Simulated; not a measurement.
# Nb3Mn3Si3, PBE: a self-consistent calculation at fixed positions

Program: an electronic-structure code (development build), plane waves with its own PAW datasets. The cell is strained, with displaced atoms. It was generated, and needn't be a real material.

## Input

Lengths are in Å, energies in eV and positions fractional. Keys for the starting density, mixing and convergence are left out.

```yaml
crystal:
  lattice:
    - [6.665047, 0.226324, -0.113933]
    - [-3.136521, 5.599469, 0.0653]
    - [-0.063093, 0.005329, 3.573317]
  atoms:
    - { symbol: Nb, position: [0.542619, 0.924383, 0.56433] }
    - { symbol: Nb, position: [0.422235, 0.377776, 0.478134] }
    - { symbol: Nb, position: [0.991844, 0.588869, 0.551115] }
    - { symbol: Mn, position: [0.278582, 0.011059, 0.038819] }
    - { symbol: Mn, position: [0.74275, 0.753151, 0.010716] }
    - { symbol: Mn, position: [0.997063, 0.228953, 0.923403] }
    - { symbol: Si, position: [0.364413, 0.700898, 0.00702] }
    - { symbol: Si, position: [0.635317, 0.362009, 0.931327] }
    - { symbol: Si, position: [0.977188, 0.975616, 0.536693] }
kpoints:
  mp_grid: { grid: [3, 3, 5], shift: [0.0, 0.0, 0.0] }
magnetization:
  spin_polarized: false
scf:
  occupations: { method: cold, width: 0.0463 }
  lower_state_search: "off"
hamiltonian:
  pseudopotentials: { kind: paw }
  xc: pbe
basis:
  ecutwfc: 420
```

## Result

- Free energy: -27259.3574 eV per cell, -3028.8175 eV per atom (its zero depends on the PAW datasets)
- Energy extrapolated to zero smearing: -27259.3583 eV per cell
- Valence electrons: 96
- k-points at the start of the run: 23
- Spin: not polarised

Electrons near each atom are the smooth valence density's integral over a sphere (radii in Å: Nb 1.40, Mn 1.40, Si 1.40). The spheres may overlap, only waves up to 11 Å⁻¹ are summed, and the values aren't ionic charges.

| Atom | Electrons |
|---|---|
| Nb 1 | 11.73 |
| Nb 2 | 11.60 |
| Nb 3 | 11.26 |
| Mn 4 | 14.84 |
| Mn 5 | 15.05 |
| Mn 6 | 14.65 |
| Si 7 | 4.35 |
| Si 8 | 4.20 |
| Si 9 | 4.05 |

Long-wave Fourier components of the smooth valence density, as its integral over the cell times exp(-iG·r), in electrons:

| h k l | d, Å | Re | Im |
|---|---|---|---|
| 1 0 0 | 5.924 | 0.28 | -0.77 |
| 0 1 0 | 5.703 | 8.34 | 3.30 |
| 1 -1 0 | 5.582 | 8.07 | -1.33 |
| 0 0 1 | 3.572 | 11.3 | 7.57 |
| 1 1 0 | 3.402 | -19.9 | -13.0 |
| 2 -1 0 | 3.325 | -16.0 | 13.4 |
| 1 -2 0 | 3.208 | -9.62 | 1.78 |
| 1 0 -1 | 3.098 | 13.8 | -4.26 |
| 1 -1 -1 | 3.053 | 19.7 | 5.44 |
| 0 1 1 | 3.033 | 17.0 | -1.60 |
| 1 0 1 | 3.021 | 6.42 | 7.30 |
| 0 1 -1 | 3.021 | 11.6 | -0.18 |
| 1 -1 1 | 2.966 | 4.25 | -3.16 |
| 2 0 0 | 2.962 | 7.32 | 6.29 |

This state isn't known to be the ground state.
